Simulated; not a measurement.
# Mg4Te4, PBE: a self-consistent calculation at fixed positions

Program: an electronic-structure code (development build), plane waves with its own PAW datasets. The cell is strained, with displaced atoms. It was generated, and needn't be a real material.

## Input

Lengths are in Å, energies in eV and positions fractional. Keys for the starting density, mixing and convergence are left out.

```yaml
crystal:
  lattice:
    - [6.700292, 3.859715, 0.001445]
    - [-2.231312, 3.856044, -0.00037]
    - [0.001472, 0.000156, 7.250658]
  atoms:
    - { symbol: Mg, position: [0.160758, 0.483189, 0.99883] }
    - { symbol: Mg, position: [0.672217, 0.989008, 0.993563] }
    - { symbol: Mg, position: [0.335833, 0.980488, 0.50257] }
    - { symbol: Mg, position: [0.832361, 0.479063, 0.504309] }
    - { symbol: Te, position: [0.168584, 0.504597, 0.38088] }
    - { symbol: Te, position: [0.660873, 0.003501, 0.390032] }
    - { symbol: Te, position: [0.339584, 0.992245, 0.885099] }
    - { symbol: Te, position: [0.83401, 0.498104, 0.88337] }
kpoints:
  mp_grid: { grid: [3, 4, 3], shift: [0.0, 0.0, 0.0] }
magnetization:
  spin_polarized: false
scf:
  occupations: { method: fermi_dirac }
  lower_state_search: "off"
hamiltonian:
  pseudopotentials: { kind: paw }
  xc: pbe
basis:
  ecutwfc: 420
```

## Result

- Free energy: -35621.5987 eV per cell, -4452.6998 eV per atom (its zero depends on the PAW datasets)
- Energy extrapolated to zero smearing: -35621.5987 eV per cell
- Valence electrons: 104
- k-points at the start of the run: 19
- Spin: not polarised

Electrons near each atom are the smooth valence density's integral over a sphere (radii in Å: Mg 1.40, Te 1.40). The spheres may overlap, only waves up to 11 Å⁻¹ are summed, and the values aren't ionic charges.

| Atom | Electrons |
|---|---|
| Mg 1 | 9.00 |
| Mg 2 | 9.01 |
| Mg 3 | 9.03 |
| Mg 4 | 9.00 |
| Te 5 | 14.29 |
| Te 6 | 14.30 |
| Te 7 | 14.29 |
| Te 8 | 14.33 |

Long-wave Fourier components of the smooth valence density, as its integral over the cell times exp(-iG·r), in electrons:

| h k l | d, Å | Re | Im |
|---|---|---|---|
| 1 0 0 | 7.732 | -0.66 | 0.32 |
| 0 0 1 | 7.251 | -0.16 | 0.99 |
| 1 0 1 | 5.290 | -0.28 | -0.12 |
| 1 0 -1 | 5.288 | 2.31 | 0.34 |
| 0 1 0 | 4.455 | 0.02 | 0.17 |
| 2 0 0 | 3.866 | -36.9 | 0.31 |
| 1 -1 0 | 3.864 | -40.7 | 1.92 |
| 1 1 0 | 3.857 | -37.4 | -1.55 |
| 0 1 -1 | 3.796 | -0.15 | -0.51 |
| 0 1 1 | 3.796 | -0.58 | 0.61 |
| 0 0 2 | 3.625 | 35.8 | 43.6 |
| 2 0 1 | 3.412 | -24.3 | 1.74 |
| 2 0 -1 | 3.411 | 24.7 | 2.07 |
| 1 -1 1 | 3.410 | 26.0 | -1.78 |

This state isn't known to be the ground state.
